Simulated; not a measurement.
# CsAgF3, a composed functional: a self-consistent calculation at fixed positions

Program: an electronic-structure code (development build), plane waves with its own PAW datasets. The cell is a known structure type with other elements put in, at an estimated volume, with no exact symmetry. It was generated, and needn't be a real material.

## Input

Lengths are in Å, energies in eV and positions fractional. Keys for the starting density, mixing and convergence are left out.

```yaml
crystal:
  lattice:
    - [4.36429093, -0.07120216, 0.01490022]
    - [-0.07120216, 4.28507249, -0.09842887]
    - [0.01490022, -0.09842887, 4.34659291]
  atoms:
    - { symbol: Cs, position: [0.961857, 0.967126, 0.984881] }
    - { symbol: Ag, position: [0.536235, 0.46729, 0.475541] }
    - { symbol: F, position: [0.002963, 0.490921, 0.502968] }
    - { symbol: F, position: [0.521782, 0.98047, 0.483762] }
    - { symbol: F, position: [0.476441, 0.494985, 0.977735] }
kpoints:
  mp_grid: { grid: [4, 4, 4], shift: [0.5, 0.5, 0.0] }
magnetization:
  spin_polarized: false
scf:
  occupations: { method: fermi_dirac }
  lower_state_search: "off"
hamiltonian:
  pseudopotentials: { kind: paw }
  xc:
    exchange: { pbe: { weight: 1.0, kappa: 0.738, mu: 0.1452 } }
    correlation: { pbe: { weight: 1.0, beta: 0.0448 } }
basis:
  ecutwfc: 420
```

## Result

- Free energy: -15556.7154 eV per cell, -3111.3431 eV per atom (its zero depends on the PAW datasets)
- Energy extrapolated to zero smearing: -15556.6915 eV per cell
- Valence electrons: 49
- k-points at the start of the run: 32
- Spin: not polarised

Electrons near each atom are the smooth valence density's integral over a sphere (radii in Å: Cs 1.40, Ag 1.40, F 0.96). The spheres may overlap, only waves up to 11 Å⁻¹ are summed, and the values aren't ionic charges.

| Atom | Electrons |
|---|---|
| Cs 1 | 6.72 |
| Ag 2 | 18.07 |
| F 3 | 6.67 |
| F 4 | 6.67 |
| F 5 | 6.66 |

Long-wave Fourier components of the smooth valence density, as its integral over the cell times exp(-iG·r), in electrons:

| h k l | d, Å | Re | Im |
|---|---|---|---|
| 1 0 0 | 4.362 | -16.0 | 4.48 |
| 0 0 1 | 4.343 | -16.2 | -1.49 |
| 0 1 0 | 4.280 | -16.2 | -1.84 |
| 0 1 -1 | 3.120 | 10.5 | 1.94 |
| 1 -1 0 | 3.106 | 9.45 | -2.78 |
| 1 0 1 | 3.087 | 10.4 | -1.48 |
| 1 0 -1 | 3.069 | 9.18 | -5.64 |
| 1 1 0 | 3.006 | 9.71 | 1.86 |
| 0 1 1 | 2.982 | 9.25 | 3.32 |
| 1 -1 1 | 2.572 | 6.03 | 3.35 |
| 1 1 -1 | 2.505 | 5.68 | 2.46 |
| 1 -1 -1 | 2.483 | 7.09 | 3.75 |
| 1 1 1 | 2.440 | 5.06 | 1.50 |
| 2 0 0 | 2.181 | 22.0 | -3.74 |

This state isn't known to be the ground state.
